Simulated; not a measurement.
# Cd3Zr, r2SCAN with spin-orbit coupling: a self-consistent calculation at fixed positions

Program: an electronic-structure code (development build), plane waves with its own PAW datasets. The cell is strained, with displaced atoms. It was generated, and needn't be a real material.

## Input

Lengths are in Å, energies in eV and positions fractional. Keys for the starting density, mixing and convergence are left out.

```yaml
crystal:
  lattice:
    - [4.442753, -0.00138, -0.005765]
    - [-0.00138, 4.42658, 0.012732]
    - [-0.005624, 0.01242, 4.318458]
  atoms:
    - { symbol: Cd, position: [0.009894, 0.506641, 0.47265] }
    - { symbol: Cd, position: [0.522491, 0.012449, 0.509632] }
    - { symbol: Cd, position: [0.45716, 0.507722, 0.980764] }
    - { symbol: Zr, position: [0.931419, 0.958267, 0.024574] }
kpoints:
  mp_grid: { grid: [4, 4, 4], shift: [0.0, 0.5, 0.0] }
magnetization:
  noncollinear: true
  spin_orbit: true
scf:
  occupations: { method: cold, width: 0.079 }
hamiltonian:
  pseudopotentials: { kind: paw_fr }
  xc: r2scan
basis:
  ecutwfc: 500
```

## Result

- Free energy: -28970.2556 eV per cell, -7242.5639 eV per atom (its zero depends on the PAW datasets)
- Energy extrapolated to zero smearing: -28970.2550 eV per cell
- Valence electrons: 72
- k-points at the start of the run: 32
- Spin: spinor wavefunctions, with every site's spin moment under 0.01 μB

Electrons near each atom are the smooth valence density's integral over a sphere (radii in Å: Cd 1.40, Zr 1.40). The spheres may overlap, only waves up to 11 Å⁻¹ are summed, and the values aren't ionic charges.

| Atom | Electrons |
|---|---|
| Cd 1 | 18.87 |
| Cd 2 | 18.89 |
| Cd 3 | 18.86 |
| Zr 4 | 9.93 |

Long-wave Fourier components of the smooth valence density, as the integral over the cell of the density times exp(-iG·r), in electrons:

| h k l | d, Å | Re | Im |
|---|---|---|---|
| 1 0 0 | 4.443 | -8.09 | 0.46 |
| 0 1 0 | 4.426 | -8.35 | 2.40 |
| 0 0 1 | 4.318 | -7.98 | -1.12 |
| 1 -1 0 | 3.137 | -8.53 | 6.53 |
| 1 1 0 | 3.135 | -9.12 | 11.4 |
| 1 0 -1 | 3.101 | -8.28 | 3.40 |
| 0 1 1 | 3.100 | -7.75 | 3.36 |
| 1 0 1 | 3.093 | -7.16 | -7.86 |
| 0 1 -1 | 3.082 | -8.40 | 2.08 |
| 1 -1 -1 | 2.545 | 39.5 | 1.50 |
| 1 1 1 | 2.540 | 38.3 | 3.87 |
| 1 1 -1 | 2.534 | 37.8 | -0.46 |
| 1 -1 1 | 2.531 | 38.6 | 5.40 |
| 2 0 0 | 2.221 | 31.7 | 4.06 |

This state isn't known to be the ground state.
